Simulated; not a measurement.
# ErNi2Sb2, PBE: a self-consistent calculation at fixed positions

Program: an electronic-structure code (development build), plane waves with its own PAW datasets. The cell is a crystal's, with a point defect. It was generated, and needn't be a real material.

## Input

Lengths are in Å, energies in eV and positions fractional. Keys for the starting density, mixing and convergence are left out.

```yaml
crystal:
  lattice:
    - [-3.024303, 6.183129, 3.035004]
    - [3.015071, -0.084669, 3.195111]
    - [2.933312, 3.047524, -0.002909]
  atoms:
    - { symbol: Er, position: [0.738346, 0.216359, 0.508883] }
    - { symbol: Ni, position: [0.136629, 0.355748, 0.257558] }
    - { symbol: Ni, position: [0.639457, 0.889658, 0.22864] }
    - { symbol: Sb, position: [0.985845, 0.985342, 0.040734] }
    - { symbol: Sb, position: [0.471289, 0.480143, 0.997116] }
kpoints:
  mp_grid: { grid: [3, 5, 5], shift: [0.5, 0.5, 0.0] }
magnetization:
  spin_polarized: true
scf:
  occupations: { method: fermi_dirac }
hamiltonian:
  pseudopotentials: { kind: paw }
  xc: pbe
basis:
  ecutwfc: 420
```

## Result

- Free energy: -36736.2123 eV per cell, -7347.2425 eV per atom (its zero depends on the PAW datasets)
- Energy extrapolated to zero smearing: -36736.0996 eV per cell
- Valence electrons: 88
- k-points at the start of the run: 38
- Spin: collinear
- Total spin moment of the cell: about 2.8 μB

Electrons near each atom are the smooth valence density's integral over a sphere (radii in Å: Er 1.40, Ni 1.38, Sb 1.40). The spheres may overlap, only waves up to 11 Å⁻¹ are summed, and the values aren't ionic charges. The spin moments are the program's own, from other spheres that don't overlap.

| Atom | Electrons | Spin moment, μB |
|---|---|---|
| Er 1 | 20.18 | 2.66 |
| Ni 2 | 17.57 | -0.01 |
| Ni 3 | 17.87 | 0.07 |
| Sb 4 | 13.21 | 0.00 |
| Sb 5 | 13.22 | 0.01 |

Long-wave Fourier components of the smooth valence density, as its integral over the cell times exp(-iG·r), in electrons:

| h k l | d, Å | Re | Im |
|---|---|---|---|
| 1 0 0 | 7.041 | -1.09 | 18.9 |
| 0 1 0 | 3.842 | 5.85 | -18.8 |
| 1 0 1 | 3.707 | -1.30 | -18.2 |
| 1 -1 0 | 3.642 | 7.23 | 32.1 |
| 0 1 1 | 3.607 | -2.84 | 12.3 |
| 2 0 0 | 3.520 | -1.40 | -25.8 |
| 0 0 1 | 3.512 | 5.06 | -30.5 |
| 1 1 1 | 3.511 | 4.68 | 28.0 |
| 1 1 0 | 3.155 | 4.63 | 10.5 |
| 2 0 1 | 3.089 | 4.87 | 7.31 |
| 1 -1 -1 | 2.975 | 4.75 | 5.15 |
| 2 -1 0 | 2.847 | 0.53 | -17.0 |
| 2 1 1 | 2.821 | 4.48 | -16.4 |
| 1 0 -1 | 2.777 | -0.33 | -9.97 |

This state isn't known to be the ground state. An open f shell has many self-consistent states, and a run often ends in a higher one.
